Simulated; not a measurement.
# P, PBE: a self-consistent calculation at fixed positions

Program: an electronic-structure code (development build), plane waves with its own PAW datasets. The system is an isolated atom, molecule or cluster in a periodic box.

## Input

Lengths are in Å, energies in eV and positions fractional. Keys for the starting density, mixing and convergence are left out.

```yaml
crystal:
  lattice:
    - [10.128377, 0.0, 0.0]
    - [0.0, 10.128377, 0.0]
    - [0.0, 0.0, 10.128377]
  atoms:
    - { symbol: P, position: [0.5, 0.5, 0.5], spin: -0.06 }
kpoints:
  mp_grid: { grid: [1, 1, 1], shift: [0.0, 0.0, 0.0] }
magnetization:
  spin_polarized: true
scf:
  occupations: { method: fermi_dirac }
hamiltonian:
  pseudopotentials: { kind: paw }
  xc: pbe
basis:
  ecutwfc: 420
```

## Result

- Free energy: -752.1983 eV per cell, -752.1983 eV per atom (its zero depends on the PAW datasets)
- Valence electrons: 5
- Spin: collinear
- Total spin moment of the cell: about -3.0 μB

Electrons near each atom are the smooth valence density's integral over a sphere (radii in Å: P 1.39). The spheres may overlap, only waves up to 11 Å⁻¹ are summed, and the values aren't ionic charges. The spin moments are the program's own, from other spheres that don't overlap.

| Atom | Electrons | Spin moment, μB |
|---|---|---|
| P 1 | 3.73 | -3.00 |

Long-wave Fourier components of the smooth valence density, as its integral over the cell times exp(-iG·r), in electrons:

| h k l | d, Å | Re | Im |
|---|---|---|---|
| 0 0 1 | 10.128 | -4.53 | 0.00 |
| 0 1 0 | 10.128 | -4.53 | 0.00 |
| 1 0 0 | 10.128 | -4.53 | 0.00 |
| 0 1 1 | 7.162 | 4.10 | 0.00 |
| 0 1 -1 | 7.162 | 4.10 | 0.00 |
| 1 0 1 | 7.162 | 4.10 | 0.00 |
| 1 0 -1 | 7.162 | 4.10 | 0.00 |
| 1 1 0 | 7.162 | 4.10 | 0.00 |
| 1 -1 0 | 7.162 | 4.10 | 0.00 |
| 1 1 1 | 5.848 | -3.72 | 0.00 |
| 1 1 -1 | 5.848 | -3.72 | 0.00 |
| 1 -1 1 | 5.848 | -3.72 | 0.00 |
| 1 -1 -1 | 5.848 | -3.72 | 0.00 |
| 0 0 2 | 5.064 | 3.38 | 0.00 |

This state isn't known to be the ground state.
